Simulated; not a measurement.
# Sr4Cu4O8H, PBE: a self-consistent calculation at fixed positions

Program: an electronic-structure code (development build), plane waves with its own PAW datasets. The cell is a crystal's, with a point defect. It was generated, and needn't be a real material.

## Input

Lengths are in Å, energies in eV and positions fractional. Keys for the starting density, mixing and convergence are left out.

```yaml
crystal:
  lattice:
    - [7.256689, -0.023583, -0.019073]
    - [1.84111, -8.328198, -0.047469]
    - [0.010426, -0.020435, -3.972853]
  atoms:
    - { symbol: Sr, position: [0.165124, 0.335603, 0.748854] }
    - { symbol: Sr, position: [0.662936, 0.34311, 0.745532] }
    - { symbol: Sr, position: [0.331306, 0.667009, 0.242697] }
    - { symbol: Sr, position: [0.841226, 0.655338, 0.248846] }
    - { symbol: Cu, position: [0.030835, 0.874459, 0.757272], spin: 0.26 }
    - { symbol: Cu, position: [0.529467, 0.876106, 0.740732], spin: -0.26 }
    - { symbol: Cu, position: [0.469953, 0.117991, 0.249005], spin: -0.26 }
    - { symbol: Cu, position: [0.967724, 0.122099, 0.244943], spin: -0.26 }
    - { symbol: O, position: [0.479565, 0.10463, 0.749393] }
    - { symbol: O, position: [0.969577, 0.111245, 0.749616] }
    - { symbol: O, position: [0.029554, 0.888839, 0.254895] }
    - { symbol: O, position: [0.530024, 0.884594, 0.251583] }
    - { symbol: O, position: [0.086672, 0.642723, 0.750199] }
    - { symbol: O, position: [0.596185, 0.640964, 0.749304] }
    - { symbol: O, position: [0.412914, 0.363833, 0.246839] }
    - { symbol: O, position: [0.907658, 0.361822, 0.261698] }
    - { symbol: H, position: [0.260875, 0.994832, 0.228278] }
kpoints:
  mp_grid: { grid: [3, 2, 5], shift: [0.5, 0.5, 0.5] }
magnetization:
  spin_polarized: true
scf:
  occupations: { method: fermi_dirac }
  lower_state_search: "off"
hamiltonian:
  pseudopotentials: { kind: paw }
  xc: pbe
basis:
  ecutwfc: 420
```

## Result

- Free energy: -45238.3286 eV per cell, -2661.0782 eV per atom (its zero depends on the PAW datasets)
- Valence electrons: 165
- Spin: collinear
- Total spin moment of the cell: about -1.1 μB

Electrons near each atom are the smooth valence density's integral over a sphere (radii in Å: Sr 1.40, Cu 1.40, O 0.95, H 0.66). The spheres may overlap, only waves up to 11 Å⁻¹ are summed, and the values aren't ionic charges. The spin moments are the program's own, from other spheres that don't overlap.

| Atom | Electrons | Spin moment, μB |
|---|---|---|
| Sr 1 | 8.10 | 0.00 |
| Sr 2 | 8.12 | 0.00 |
| Sr 3 | 8.12 | 0.00 |
| Sr 4 | 8.13 | 0.00 |
| Cu 5 | 19.00 | -0.02 |
| Cu 6 | 19.07 | -0.02 |
| Cu 7 | 18.93 | -0.19 |
| Cu 8 | 18.96 | -0.11 |
| O 9 | 5.64 | -0.05 |
| O 10 | 5.63 | -0.04 |
| O 11 | 5.63 | -0.09 |
| O 12 | 5.63 | -0.12 |
| O 13 | 5.62 | 0.00 |
| O 14 | 5.61 | 0.00 |
| O 15 | 5.59 | -0.03 |
| O 16 | 5.61 | -0.01 |
| H 17 | 0.50 | -0.26 |

Long-wave Fourier components of the smooth valence density, as its integral over the cell times exp(-iG·r), in electrons:

| h k l | d, Å | Re | Im |
|---|---|---|---|
| 0 1 0 | 8.322 | 37.5 | 1.31 |
| 1 0 0 | 7.080 | 0.24 | -0.32 |
| 1 1 0 | 6.091 | -0.05 | -1.48 |
| 1 -1 0 | 4.890 | -1.53 | -1.29 |
| 0 2 0 | 4.161 | -8.29 | 0.33 |
| 1 2 0 | 3.989 | -0.74 | -0.79 |
| 0 0 1 | 3.973 | 0.09 | -0.72 |
| 0 1 1 | 3.599 | -26.4 | -0.94 |
| 0 1 -1 | 3.571 | 27.1 | 0.88 |
| 2 1 0 | 3.550 | 72.4 | 0.91 |
| 2 0 0 | 3.540 | 72.8 | -0.12 |
| 1 0 1 | 3.469 | 0.52 | -0.92 |
| 1 0 -1 | 3.460 | 2.36 | -0.78 |
| 1 1 1 | 3.343 | 0.76 | 0.70 |

This state isn't known to be the ground state.
